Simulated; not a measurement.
# Cu5Sr, PBE: a self-consistent calculation at fixed positions

Program: an electronic-structure code (development build), plane waves with its own PAW datasets. The cell matches entry 1524108 of the Crystallography Open Database, at 1.028 times its volume per atom.

## Input

Lengths are in Å, energies in eV and positions fractional. Keys for the starting density, mixing and convergence are left out.

```yaml
crystal:
  lattice:
    - [5.30989, 0.0, 0.0]
    - [-2.654945, 4.5985, 0.0]
    - [0.0, 0.0, 4.095711]
  atoms:
    - { symbol: Cu, position: [0.3333, 0.6667, 0.0] }
    - { symbol: Cu, position: [0.6666, 0.3333, 0.0] }
    - { symbol: Sr, position: [0.0, 0.0, 0.0] }
    - { symbol: Cu, position: [0.5, 0.0, 0.5] }
    - { symbol: Cu, position: [0.5, 0.5, 0.5] }
    - { symbol: Cu, position: [0.0, 0.5, 0.5] }
kpoints:
  mp_grid: { grid: [4, 4, 5], shift: [0.0, 0.0, 0.5] }
magnetization:
  spin_polarized: false
scf:
  occupations: { method: fermi_dirac }
  lower_state_search: "off"
hamiltonian:
  pseudopotentials: { kind: paw }
  xc: pbe
basis:
  ecutwfc: 420
```

## Result

- Free energy: -36670.4946 eV per cell, -6111.7491 eV per atom (its zero depends on the PAW datasets)
- Energy extrapolated to zero smearing: -36670.4456 eV per cell
- Valence electrons: 105
- k-points at the start of the run: 21
- Spin: not polarised

Electrons near each atom are the smooth valence density's integral over a sphere (radii in Å: Cu 1.40, Sr 1.40). The spheres may overlap, only waves up to 11 Å⁻¹ are summed, and the values aren't ionic charges.

| Atom | Electrons |
|---|---|
| Cu 1 | 18.60 |
| Cu 2 | 18.60 |
| Sr 3 | 8.09 |
| Cu 4 | 18.57 |
| Cu 5 | 18.57 |
| Cu 6 | 18.57 |

Long-wave Fourier components of the smooth valence density, as its integral over the cell times exp(-iG·r), in electrons:

| h k l | d, Å | Re | Im |
|---|---|---|---|
| 0 1 0 | 4.598 | -26.8 | 0.00 |
| 1 0 0 | 4.598 | -26.8 | -0.01 |
| 1 -1 0 | 4.598 | -26.8 | -0.01 |
| 0 0 1 | 4.096 | -9.99 | 0.00 |
| 0 1 1 | 3.058 | 4.77 | 0.00 |
| 0 1 -1 | 3.058 | 4.77 | 0.00 |
| 1 0 1 | 3.058 | 4.76 | 0.00 |
| 1 0 -1 | 3.058 | 4.76 | 0.00 |
| 1 -1 1 | 3.058 | 4.76 | 0.00 |
| 1 -1 -1 | 3.058 | 4.76 | 0.00 |
| 1 1 0 | 2.655 | 17.6 | 0.01 |
| 1 -2 0 | 2.655 | 17.6 | 0.01 |
| 2 -1 0 | 2.655 | 17.6 | 0.02 |
| 0 2 0 | 2.299 | 28.2 | 0.00 |

This state isn't known to be the ground state.
